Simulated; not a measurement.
# AuHo, a composed functional: a self-consistent calculation at fixed positions

Program: an electronic-structure code (development build), plane waves with its own PAW datasets. The cell is disordered. It was generated, and needn't be a real material.

## Input

Lengths are in Å, energies in eV and positions fractional. Keys for the starting density, mixing and convergence are left out.

```yaml
crystal:
  lattice:
    - [3.926394, 0.698423, 0.526363]
    - [0.168305, 3.212967, 0.002725]
    - [-0.570802, 0.411042, 3.577987]
  atoms:
    - { symbol: Au, position: [0.063504, 0.227684, 0.928309] }
    - { symbol: Ho, position: [0.61904, 0.905645, 0.477996] }
kpoints:
  mp_grid: { grid: [5, 6, 5], shift: [0.0, 0.0, 0.5] }
magnetization:
  spin_polarized: false
scf:
  occupations: { method: cold, width: 0.168 }
hamiltonian:
  pseudopotentials: { kind: paw }
  xc: { exchange: r2scan, correlation: pbesol }
basis:
  ecutwfc: 500
```

## Result

- Free energy: -24517.5470 eV per cell, -12258.7735 eV per atom (its zero depends on the PAW datasets)
- Energy extrapolated to zero smearing: -24517.5124 eV per cell
- Valence electrons: 40
- k-points at the start of the run: 76
- Spin: not polarised

Electrons near each atom are the smooth valence density's integral over a sphere (radii in Å: Au 1.40, Ho 1.40). The spheres may overlap, only waves up to 11 Å⁻¹ are summed, and the values aren't ionic charges.

| Atom | Electrons |
|---|---|
| Au 1 | 18.00 |
| Ho 2 | 19.02 |

Long-wave Fourier components of the smooth valence density, as its integral over the cell times exp(-iG·r), in electrons:

| h k l | d, Å | Re | Im |
|---|---|---|---|
| 1 0 0 | 3.918 | 1.57 | 5.22 |
| 0 0 1 | 3.625 | -2.79 | 3.86 |
| 0 1 0 | 3.116 | 13.2 | -4.29 |
| 1 1 0 | 2.763 | -15.4 | -8.50 |
| 1 0 -1 | 2.701 | 14.9 | -17.7 |
| 1 0 1 | 2.623 | 20.3 | -6.49 |
| 0 1 1 | 2.502 | -3.40 | -15.9 |
| 1 1 1 | 2.282 | 12.6 | -8.56 |
| 0 1 -1 | 2.245 | -12.2 | -12.7 |
| 1 -1 0 | 2.208 | 1.80 | 17.3 |
| 1 1 -1 | 2.121 | 4.69 | -8.74 |
| 1 -1 -1 | 1.969 | 6.55 | -5.51 |
| 2 0 0 | 1.959 | 5.44 | -14.0 |
| 2 1 0 | 1.859 | 1.56 | -11.6 |

A later search on this cell and these settings reached a state 4.0 meV per atom lower, so the state above isn't the ground state.
